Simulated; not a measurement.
# ZrSnPd2, PBE: a self-consistent calculation at fixed positions

Program: an electronic-structure code (development build), plane waves with its own PAW datasets. The cell is a known structure type with other elements put in, at an estimated volume. It was generated, and needn't be a real material.

## Input

Lengths are in Å, energies in eV and positions fractional. Keys for the starting density, mixing and convergence are left out.

```yaml
crystal:
  lattice:
    - [0.0, 3.242524, 3.242524]
    - [3.242524, 0.0, 3.242524]
    - [3.242524, 3.242524, 0.0]
  atoms:
    - { symbol: Zr, position: [0.5, 0.5, 0.5] }
    - { symbol: Sn, position: [0.0, 0.0, 0.0] }
    - { symbol: Pd, position: [0.25, 0.25, 0.25] }
    - { symbol: Pd, position: [0.75, 0.75, 0.75] }
kpoints:
  mp_grid: { grid: [5, 5, 5], shift: [0.0, 0.0, 0.0] }
magnetization:
  spin_polarized: false
scf:
  occupations: { method: fermi_dirac }
  lower_state_search: "off"
hamiltonian:
  pseudopotentials: { kind: paw }
  xc: pbe
basis:
  ecutwfc: 420
```

## Result

- Free energy: -24156.5486 eV per cell, -6039.1371 eV per atom (its zero depends on the PAW datasets)
- Energy extrapolated to zero smearing: -24156.5323 eV per cell
- Valence electrons: 62
- k-points at the start of the run: 10
- Spin: not polarised

Electrons near each atom are the smooth valence density's integral over a sphere (radii in Å: Zr 1.40, Sn 1.40, Pd 1.40). The spheres may overlap, only waves up to 11 Å⁻¹ are summed, and the values aren't ionic charges.

| Atom | Electrons |
|---|---|
| Zr 1 | 10.10 |
| Sn 2 | 12.44 |
| Pd 3 | 17.52 |
| Pd 4 | 17.52 |

Long-wave Fourier components of the smooth valence density, as its integral over the cell times exp(-iG·r), in electrons:

| h k l | d, Å | Re | Im |
|---|---|---|---|
| 0 0 1 | 3.744 | 2.26 | 0.00 |
| 0 1 0 | 3.744 | 2.26 | 0.00 |
| 1 0 0 | 3.744 | 2.26 | 0.00 |
| 1 1 1 | 3.744 | 2.26 | 0.00 |
| 0 1 1 | 3.243 | -9.64 | 0.00 |
| 1 0 1 | 3.243 | -9.64 | 0.00 |
| 1 1 0 | 3.243 | -9.64 | 0.00 |
| 1 2 1 | 2.293 | 28.0 | 0.00 |
| 2 1 1 | 2.293 | 28.0 | 0.00 |
| 0 1 -1 | 2.293 | 28.0 | 0.00 |
| 1 0 -1 | 2.293 | 28.0 | 0.00 |
| 1 1 2 | 2.293 | 28.0 | 0.00 |
| 1 -1 0 | 2.293 | 28.0 | 0.00 |
| 0 1 2 | 1.955 | 2.05 | 0.00 |

This state isn't known to be the ground state.
